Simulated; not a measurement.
# Fe2S2, PBE: a self-consistent calculation at fixed positions

Program: an electronic-structure code (development build), plane waves with its own PAW datasets. The cell is a known structure type with other elements put in, at an estimated volume. It was generated, and needn't be a real material.

## Input

Lengths are in Å, energies in eV and positions fractional. Keys for the starting density, mixing and convergence are left out.

```yaml
crystal:
  lattice:
    - [0.0, 2.60672, 2.60672]
    - [2.60672, 0.0, 2.60672]
    - [5.21344, 5.21344, 0.0]
  atoms:
    - { symbol: Fe, position: [0.0, 0.0, 0.0], spin: 2.98, spin_axis: [0.0, 0.0, 1.0] }
    - { symbol: S, position: [0.5, 0.5, 0.25] }
    - { symbol: Fe, position: [0.0, 0.0, 0.5], spin: 2.98, spin_axis: [1.0, 0.0, 0.0] }
    - { symbol: S, position: [0.5, 0.5, 0.75] }
kpoints:
  mp_grid: { grid: [6, 6, 3], shift: [0.0, 0.0, 0.5] }
magnetization:
  noncollinear: true
  spin_orbit: false
scf:
  occupations: { method: methfessel_paxton, width: 0.1388 }
hamiltonian:
  pseudopotentials: { kind: paw }
  xc: pbe
basis:
  ecutwfc: 420
```

## Result

The moments were held by a constraint that the input above leaves out: spin_locking {"lock_directions": true}.

- Free energy: -10765.1126 eV per cell, -2691.2782 eV per atom (its zero depends on the PAW datasets)
- Energy extrapolated to zero smearing: -10765.1112 eV per cell
- Valence electrons: 44
- k-points at the start of the run: 108 (the crystal's symmetry wasn't imposed)
- Spin: spinor wavefunctions
- Total spin moment of the cell: about (3.7, 0.0, 3.7) μB

Electrons near each atom are the smooth valence density's integral over a sphere (radii in Å: Fe 1.40, S 1.32). The spheres may overlap, only waves up to 11 Å⁻¹ are summed, and the values aren't ionic charges. The spin moments are the program's own, under a smooth weight round each atom that overlaps its neighbours', so an atom can show some of a neighbour's spin and they needn't add up to the total.

| Atom | Electrons | Spin moment (x, y, z), μB |
|---|---|---|
| Fe 1 | 15.03 | 0.01, 0.00, 3.17 |
| S 2 | 5.32 | 0.10, 0.00, 0.10 |
| Fe 3 | 15.03 | 3.17, 0.00, 0.01 |
| S 4 | 5.32 | 0.10, 0.00, 0.10 |

Long-wave Fourier components of the smooth valence density, as the integral over the cell of the density times exp(-iG·r), in electrons:

| h k l | d, Å | Re | Im |
|---|---|---|---|
| 0 1 0 | 3.010 | 17.4 | 0.00 |
| 0 0 2 | 3.010 | 17.4 | 0.00 |
| 1 0 0 | 3.010 | 17.4 | 0.00 |
| 1 1 2 | 3.010 | 17.4 | 0.00 |
| 0 1 2 | 2.607 | 24.7 | 0.00 |
| 1 0 2 | 2.607 | 24.7 | 0.00 |
| 1 1 0 | 2.607 | 24.7 | 0.00 |
| 1 1 4 | 1.843 | 16.6 | 0.00 |
| 1 2 2 | 1.843 | 16.5 | 0.00 |
| 1 -1 0 | 1.843 | 16.5 | 0.00 |
| 0 1 -2 | 1.843 | 16.6 | 0.00 |
| 1 0 -2 | 1.843 | 16.6 | 0.00 |
| 2 1 2 | 1.843 | 16.5 | 0.00 |
| 1 -1 2 | 1.572 | 12.8 | 0.00 |
